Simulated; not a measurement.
# Ru6, r2SCAN: a self-consistent calculation at fixed positions

Program: an electronic-structure code (development build), plane waves with its own PAW datasets. The cell is a known structure type with other elements put in, then strained and with its atoms displaced. It was generated, and needn't be a real material.

## Input

Lengths are in Å, energies in eV and positions fractional. Keys for the starting density, mixing and convergence are left out.

```yaml
crystal:
  lattice:
    - [0.000406, -0.000175, 4.771828]
    - [2.937396, -2.936883, 2.386272]
    - [2.936661, 2.936554, -2.385772]
  atoms:
    - { symbol: Ru, position: [0.628436, 0.489095, 0.820762] }
    - { symbol: Ru, position: [0.179505, 0.23114, 0.483651] }
    - { symbol: Ru, position: [0.346487, 0.479638, 0.233651] }
    - { symbol: Ru, position: [0.776112, 0.823269, 0.480514] }
    - { symbol: Ru, position: [0.252125, 0.027421, 0.006391] }
    - { symbol: Ru, position: [0.77727, 0.987726, 0.017224] }
kpoints:
  mp_grid: { grid: [5, 4, 4], shift: [0.0, 0.0, 0.0] }
magnetization:
  spin_polarized: false
scf:
  occupations: { method: fermi_dirac }
  lower_state_search: "off"
hamiltonian:
  pseudopotentials: { kind: paw }
  xc: r2scan
basis:
  ecutwfc: 500
```

## Result

- Free energy: -35340.0594 eV per cell, -5890.0099 eV per atom (its zero depends on the PAW datasets)
- Energy extrapolated to zero smearing: -35339.9518 eV per cell
- Valence electrons: 96
- k-points at the start of the run: 42
- Spin: not polarised

Electrons near each atom are the smooth valence density's integral over a sphere (radii in Å: Ru 1.40). The spheres may overlap, only waves up to 11 Å⁻¹ are summed, and the values aren't ionic charges.

| Atom | Electrons |
|---|---|
| Ru 1 | 15.47 |
| Ru 2 | 15.59 |
| Ru 3 | 15.57 |
| Ru 4 | 15.55 |
| Ru 5 | 16.15 |
| Ru 6 | 15.95 |

Long-wave Fourier components of the smooth valence density, as its integral over the cell times exp(-iG·r), in electrons:

| h k l | d, Å | Re | Im |
|---|---|---|---|
| 0 1 0 | 4.154 | 6.72 | -4.71 |
| 0 0 1 | 4.153 | 6.49 | -5.64 |
| 1 1 0 | 3.704 | -6.24 | 3.19 |
| 1 1 -1 | 3.704 | 3.94 | -7.21 |
| 1 0 -1 | 3.703 | 6.68 | 3.04 |
| 1 0 0 | 3.703 | -5.82 | -0.34 |
| 0 1 1 | 2.937 | 7.83 | -1.63 |
| 0 1 -1 | 2.937 | 8.90 | 0.85 |
| 2 1 -1 | 2.386 | 10.5 | 8.51 |
| 1 2 0 | 2.301 | -21.2 | 0.37 |
| 1 2 -1 | 2.301 | 15.7 | 0.73 |
| 1 1 1 | 2.301 | 24.9 | 1.12 |
| 1 -1 -1 | 2.301 | -19.3 | -3.88 |
| 1 0 -2 | 2.301 | 17.0 | 5.09 |

This state isn't known to be the ground state.
